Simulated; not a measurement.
# Sn2Si2Na2, PBE: a self-consistent calculation at fixed positions

Program: an electronic-structure code (development build), plane waves with its own PAW datasets. The cell is a known structure type with other elements put in, then strained and with its atoms displaced. It was generated, and needn't be a real material.

## Input

Lengths are in Å, energies in eV and positions fractional. Keys for the starting density, mixing and convergence are left out.

```yaml
crystal:
  lattice:
    - [4.556653, -0.110016, 0.024838]
    - [-0.110016, 4.465621, -0.081258]
    - [0.044324, -0.145006, 8.116066]
  atoms:
    - { symbol: Sn, position: [0.688257, 0.268364, 0.977073] }
    - { symbol: Sn, position: [0.247061, 0.771614, 0.97666] }
    - { symbol: Si, position: [0.241921, 0.265222, 0.258402] }
    - { symbol: Si, position: [0.756521, 0.75907, 0.802068] }
    - { symbol: Na, position: [0.295558, 0.282055, 0.617186] }
    - { symbol: Na, position: [0.729991, 0.707787, 0.410226] }
kpoints:
  mp_grid: { grid: [4, 4, 3], shift: [0.0, 0.5, 0.5] }
magnetization:
  spin_polarized: false
scf:
  occupations: { method: fermi_dirac }
  lower_state_search: "off"
hamiltonian:
  pseudopotentials: { kind: paw }
  xc: pbe
basis:
  ecutwfc: 420
```

## Result

- Free energy: -16290.9234 eV per cell, -2715.1539 eV per atom (its zero depends on the PAW datasets)
- Energy extrapolated to zero smearing: -16290.8741 eV per cell
- Valence electrons: 54
- k-points at the start of the run: 24
- Spin: not polarised

Electrons near each atom are the smooth valence density's integral over a sphere (radii in Å: Sn 1.40, Si 1.40, Na 1.40). The spheres may overlap, only waves up to 11 Å⁻¹ are summed, and the values aren't ionic charges.

| Atom | Electrons |
|---|---|
| Sn 1 | 12.28 |
| Sn 2 | 12.25 |
| Si 3 | 2.83 |
| Si 4 | 3.25 |
| Na 5 | 8.23 |
| Na 6 | 8.20 |

Long-wave Fourier components of the smooth valence density, as its integral over the cell times exp(-iG·r), in electrons:

| h k l | d, Å | Re | Im |
|---|---|---|---|
| 0 0 1 | 8.112 | 12.8 | 4.64 |
| 1 0 0 | 4.552 | -6.74 | -0.48 |
| 0 1 0 | 4.460 | -3.38 | -0.12 |
| 0 0 2 | 4.056 | 19.5 | 6.54 |
| 1 0 1 | 3.986 | 3.69 | -2.40 |
| 0 1 -1 | 3.968 | -1.84 | -0.34 |
| 1 0 -1 | 3.954 | -6.09 | 0.48 |
| 0 1 1 | 3.850 | 7.79 | 0.35 |
| 1 -1 0 | 3.266 | -0.04 | -6.88 |
| 1 1 0 | 3.111 | 2.00 | 2.03 |
| 1 -1 1 | 3.065 | -24.8 | -5.25 |
| 0 1 -2 | 3.055 | 12.3 | 2.41 |
| 1 0 2 | 3.043 | -16.1 | 2.07 |
| 1 0 -2 | 3.014 | 9.16 | 1.49 |

This state isn't known to be the ground state.
